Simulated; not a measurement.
# Cu2Sc2O4, r2SCAN: a self-consistent calculation at fixed positions

Program: an electronic-structure code (development build), plane waves with its own PAW datasets. The cell matches entry 4000161 of the Crystallography Open Database, at 1.022 times its volume per atom.

## Input

Lengths are in Å, energies in eV and positions fractional. Keys for the starting density, mixing and convergence are left out.

```yaml
crystal:
  lattice:
    - [3.2405883, 0.0, 0.0]
    - [-1.62029415, 2.80642823, 0.0]
    - [0.0, 0.0, 11.48755463]
  atoms:
    - { symbol: Cu, position: [0.3333, 0.6667, 0.25] }
    - { symbol: Cu, position: [0.6666, 0.3333, 0.75] }
    - { symbol: Sc, position: [0.0, 0.0, 0.0] }
    - { symbol: Sc, position: [0.0, 0.0, 0.5] }
    - { symbol: O, position: [0.3333, 0.6667, 0.0895] }
    - { symbol: O, position: [0.6666, 0.3333, 0.5895] }
    - { symbol: O, position: [0.3333, 0.6667, 0.4105] }
    - { symbol: O, position: [0.6667, 0.3334, 0.9105] }
kpoints:
  mp_grid: { grid: [6, 6, 2], shift: [0.0, 0.0, 0.0] }
magnetization:
  spin_polarized: true
scf:
  occupations: { method: methfessel_paxton, width: 0.225 }
hamiltonian:
  pseudopotentials: { kind: paw }
  xc: r2scan
basis:
  ecutwfc: 500
```

## Result

- Free energy: -19828.3235 eV per cell, -2478.5404 eV per atom (its zero depends on the PAW datasets)
- Energy extrapolated to zero smearing: -19828.3235 eV per cell
- Valence electrons: 84
- k-points at the start of the run: 40
- Spin: collinear, with every site's spin moment under 0.01 μB

Electrons near each atom are the smooth valence density's integral over a sphere (radii in Å: Cu 1.40, Sc 1.40, O 0.95). The spheres may overlap, only waves up to 11 Å⁻¹ are summed, and the values aren't ionic charges.

| Atom | Electrons |
|---|---|
| Cu 1 | 18.93 |
| Cu 2 | 18.93 |
| Sc 3 | 9.84 |
| Sc 4 | 9.84 |
| O 5 | 5.79 |
| O 6 | 5.79 |
| O 7 | 5.79 |
| O 8 | 5.79 |

Long-wave Fourier components of the smooth valence density, as its integral over the cell times exp(-iG·r), in electrons:

| h k l | d, Å | Re | Im |
|---|---|---|---|
| 0 0 2 | 5.744 | -7.14 | 0.00 |
| 0 0 4 | 2.872 | 29.8 | 0.00 |
| 1 0 0 | 2.806 | -11.0 | -0.01 |
| 1 -1 0 | 2.806 | -11.0 | -0.01 |
| 0 1 0 | 2.806 | -11.0 | 0.00 |
| 1 0 1 | 2.726 | -31.8 | -0.01 |
| 1 0 -1 | 2.726 | 31.9 | 0.01 |
| 1 -1 1 | 2.726 | 31.8 | 0.01 |
| 1 -1 -1 | 2.726 | -31.8 | -0.01 |
| 0 1 1 | 2.726 | 31.9 | 0.00 |
| 0 1 -1 | 2.726 | -31.9 | 0.00 |
| 1 0 2 | 2.522 | 20.6 | 0.01 |
| 1 0 -2 | 2.522 | 20.6 | 0.00 |
| 1 -1 2 | 2.522 | 20.6 | 0.00 |

This state isn't known to be the ground state.
